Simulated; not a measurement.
# HfGe6Fe6, PBE: a self-consistent calculation at fixed positions

Program: an electronic-structure code (development build), plane waves with its own PAW datasets. The cell is strained, with displaced atoms. It was generated, and needn't be a real material.

## Input

Lengths are in Å, energies in eV and positions fractional. Keys for the starting density, mixing and convergence are left out.

```yaml
crystal:
  lattice:
    - [4.906624, 0.048684, -0.196496]
    - [-2.41115, 4.15675, 0.02525]
    - [-0.313413, -0.134444, 7.72648]
  atoms:
    - { symbol: Hf, position: [0.958741, 0.989489, 0.997121] }
    - { symbol: Ge, position: [0.294455, 0.65906, 0.511942] }
    - { symbol: Ge, position: [0.706456, 0.324335, 0.517868] }
    - { symbol: Ge, position: [0.359247, 0.722125, 0.977475] }
    - { symbol: Ge, position: [0.676607, 0.311701, 0.000148] }
    - { symbol: Ge, position: [0.991489, 0.996877, 0.348324] }
    - { symbol: Ge, position: [0.022329, 0.015134, 0.678644] }
    - { symbol: Fe, position: [0.529204, 0.022381, 0.261981] }
    - { symbol: Fe, position: [0.476156, 0.501279, 0.253134] }
    - { symbol: Fe, position: [0.982344, 0.501162, 0.231216] }
    - { symbol: Fe, position: [0.994297, 0.46283, 0.744874] }
    - { symbol: Fe, position: [0.471434, 0.508683, 0.734117] }
    - { symbol: Fe, position: [0.477002, 0.96743, 0.739436] }
kpoints:
  mp_grid: { grid: [4, 4, 3], shift: [0.0, 0.5, 0.0] }
magnetization:
  spin_polarized: false
scf:
  occupations: { method: fermi_dirac }
  lower_state_search: "off"
hamiltonian:
  pseudopotentials: { kind: paw }
  xc: pbe
basis:
  ecutwfc: 420
```

## Result

- Free energy: -68371.4686 eV per cell, -5259.3437 eV per atom (its zero depends on the PAW datasets)
- Energy extrapolated to zero smearing: -68371.1859 eV per cell
- Valence electrons: 206
- k-points at the start of the run: 24
- Spin: not polarised

Electrons near each atom are the smooth valence density's integral over a sphere (radii in Å: Hf 1.40, Ge 1.40, Fe 1.40). The spheres may overlap, only waves up to 11 Å⁻¹ are summed, and the values aren't ionic charges.

| Atom | Electrons |
|---|---|
| Hf 1 | 24.33 |
| Ge 2 | 13.87 |
| Ge 3 | 13.80 |
| Ge 4 | 13.89 |
| Ge 5 | 13.82 |
| Ge 6 | 13.38 |
| Ge 7 | 13.64 |
| Fe 8 | 16.47 |
| Fe 9 | 16.21 |
| Fe 10 | 16.56 |
| Fe 11 | 16.99 |
| Fe 12 | 16.75 |
| Fe 13 | 17.06 |

Long-wave Fourier components of the smooth valence density, as its integral over the cell times exp(-iG·r), in electrons:

| h k l | d, Å | Re | Im |
|---|---|---|---|
| 0 0 1 | 7.704 | 8.28 | 5.89 |
| 1 0 0 | 4.257 | -1.90 | 3.89 |
| 1 -1 0 | 4.191 | -14.6 | 12.5 |
| 0 1 0 | 4.179 | -0.91 | -0.72 |
| 1 0 -1 | 3.870 | -1.21 | 7.50 |
| 0 0 2 | 3.852 | -24.4 | -4.29 |
| 1 -1 -1 | 3.764 | 14.1 | 3.62 |
| 0 1 -1 | 3.726 | 14.1 | 2.49 |
| 0 1 1 | 3.622 | 9.94 | 2.84 |
| 1 -1 1 | 3.604 | 2.91 | 0.91 |
| 1 0 1 | 3.596 | 14.7 | 6.94 |
| 1 0 -2 | 2.988 | 14.0 | 8.50 |
| 1 -1 -2 | 2.912 | 7.69 | -6.77 |
| 0 1 -2 | 2.881 | 19.4 | -6.29 |

This state isn't known to be the ground state.
